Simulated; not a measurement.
# Ti2As2Te2, PBE: a self-consistent calculation at fixed positions

Program: an electronic-structure code (development build), plane waves with its own PAW datasets. The cell is strained, with displaced atoms. It was generated, and needn't be a real material.

## Input

Lengths are in Å, energies in eV and positions fractional. Keys for the starting density, mixing and convergence are left out.

```yaml
crystal:
  lattice:
    - [0.169287, 5.233571, 0.005546]
    - [3.503972, 0.115231, 0.15411]
    - [1.560715, 2.667643, -6.377552]
  atoms:
    - { symbol: Ti, position: [0.111109, 0.593584, 0.78156] }
    - { symbol: Ti, position: [0.904986, 0.443068, 0.23197] }
    - { symbol: As, position: [0.277574, 0.005664, 0.01231] }
    - { symbol: As, position: [0.771986, 0.996093, 0.010459] }
    - { symbol: Te, position: [0.265013, 0.288695, 0.425035] }
    - { symbol: Te, position: [0.7308, 0.670172, 0.59115] }
kpoints:
  mp_grid: { grid: [4, 5, 3], shift: [0.0, 0.0, 0.0] }
magnetization:
  spin_polarized: false
scf:
  occupations: { method: tetrahedron }
  lower_state_search: "off"
hamiltonian:
  pseudopotentials: { kind: paw }
  xc: pbe
basis:
  ecutwfc: 420
```

## Result

- Free energy: -28674.4520 eV per cell, -4779.0753 eV per atom (its zero depends on the PAW datasets)
- Valence electrons: 86
- k-points at the start of the run: 31
- Spin: not polarised

Electrons near each atom are the smooth valence density's integral over a sphere (radii in Å: Ti 1.40, As 1.40, Te 1.40). The spheres may overlap, only waves up to 11 Å⁻¹ are summed, and the values aren't ionic charges.

| Atom | Electrons |
|---|---|
| Ti 1 | 11.03 |
| Ti 2 | 11.12 |
| As 3 | 14.20 |
| As 4 | 14.31 |
| Te 5 | 14.21 |
| Te 6 | 14.21 |

Long-wave Fourier components of the smooth valence density, as its integral over the cell times exp(-iG·r), in electrons:

| h k l | d, Å | Re | Im |
|---|---|---|---|
| 0 0 1 | 6.439 | 6.14 | -0.85 |
| 1 0 1 | 4.846 | 3.09 | -0.77 |
| 1 0 0 | 4.838 | 12.3 | -0.76 |
| 0 1 0 | 3.443 | -0.06 | 0.58 |
| 1 0 2 | 3.320 | 6.81 | -0.06 |
| 1 0 -1 | 3.313 | 4.38 | 0.87 |
| 0 1 1 | 3.296 | 9.13 | -0.40 |
| 0 0 2 | 3.220 | 16.2 | -2.76 |
| 1 1 1 | 2.993 | 3.97 | 4.87 |
| 0 1 -1 | 2.830 | 37.2 | 3.44 |
| 1 -1 0 | 2.818 | 3.72 | -2.91 |
| 1 1 0 | 2.793 | -22.3 | -1.06 |
| 1 -1 1 | 2.652 | -15.8 | 1.84 |
| 1 1 2 | 2.641 | -13.3 | -0.71 |

This state isn't known to be the ground state.
